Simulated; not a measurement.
# Fe2Mo4B4Br2Ti, PBE: a self-consistent calculation at fixed positions

Program: an electronic-structure code (development build), plane waves with its own PAW datasets. The cell is a stack of two films. It was generated, and needn't be a real material.

## Input

Lengths are in Å, energies in eV and positions fractional. Keys for the starting density, mixing and convergence are left out.

```yaml
crystal:
  lattice:
    - [4.077103, 0.00065, 0.00403]
    - [-1.473625, 3.071268, 0.00023]
    - [0.014374, 0.007993, 14.555318]
  atoms:
    - { symbol: Fe, position: [0.927737, 0.894629, 0.143485] }
    - { symbol: Fe, position: [0.344911, 0.61601, 0.427286] }
    - { symbol: Mo, position: [0.501051, 0.193297, 0.056376] }
    - { symbol: Mo, position: [0.926082, 0.89261, 0.343377] }
    - { symbol: Mo, position: [0.367353, 0.615865, 0.229748] }
    - { symbol: Mo, position: [0.769049, 0.320525, 0.51512] }
    - { symbol: B, position: [0.124598, 0.498967, 0.059129] }
    - { symbol: B, position: [0.524086, 0.200971, 0.34513] }
    - { symbol: B, position: [0.761808, 0.325349, 0.226216] }
    - { symbol: B, position: [0.17693, 0.035215, 0.513589] }
    - { symbol: Br, position: [0.706567, 0.156161, 0.883234] }
    - { symbol: Br, position: [0.04345, 0.83359, 0.678413] }
    - { symbol: Ti, position: [0.361183, 0.486802, 0.783354] }
kpoints:
  mp_grid: { grid: [5, 6, 2], shift: [0.5, 0.5, 0.5] }
magnetization:
  spin_polarized: false
scf:
  occupations: { method: fermi_dirac }
  lower_state_search: "off"
hamiltonian:
  pseudopotentials: { kind: paw }
  xc: pbe
basis:
  ecutwfc: 420
```

## Result

- Free energy: -37473.1723 eV per cell, -2882.5517 eV per atom (its zero depends on the PAW datasets)
- Energy extrapolated to zero smearing: -37472.9254 eV per cell
- Valence electrons: 126
- k-points at the start of the run: 30
- Spin: not polarised

Electrons near each atom are the smooth valence density's integral over a sphere (radii in Å: Fe 1.40, Mo 1.40, B 1.15, Br 1.40, Ti 1.40). The spheres may overlap, only waves up to 11 Å⁻¹ are summed, and the values aren't ionic charges.

| Atom | Electrons |
|---|---|
| Fe 1 | 16.49 |
| Fe 2 | 16.50 |
| Mo 3 | 12.81 |
| Mo 4 | 13.09 |
| Mo 5 | 13.09 |
| Mo 6 | 12.79 |
| B 7 | 2.95 |
| B 8 | 3.21 |
| B 9 | 3.20 |
| B 10 | 2.98 |
| Br 11 | 6.23 |
| Br 12 | 6.22 |
| Ti 13 | 10.86 |

Long-wave Fourier components of the smooth valence density, as its integral over the cell times exp(-iG·r), in electrons:

| h k l | d, Å | Re | Im |
|---|---|---|---|
| 0 0 1 | 14.555 | -7.84 | -31.7 |
| 0 0 2 | 7.278 | -1.33 | 0.29 |
| 0 0 3 | 4.852 | -17.7 | -22.8 |
| 1 0 0 | 3.676 | -4.12 | -3.14 |
| 0 0 4 | 3.639 | 0.19 | -1.05 |
| 1 0 1 | 3.566 | -1.38 | -1.88 |
| 1 0 -1 | 3.562 | -5.46 | 7.99 |
| 1 0 2 | 3.284 | 2.44 | -2.00 |
| 1 0 -2 | 3.278 | -12.2 | 17.9 |
| 1 -1 0 | 3.110 | 8.54 | 6.93 |
| 0 1 0 | 3.071 | -4.42 | 7.22 |
| 1 -1 1 | 3.042 | 8.91 | -16.8 |
| 1 -1 -1 | 3.041 | 3.06 | -0.34 |
| 0 1 1 | 3.006 | 24.9 | -14.1 |

This state isn't known to be the ground state.
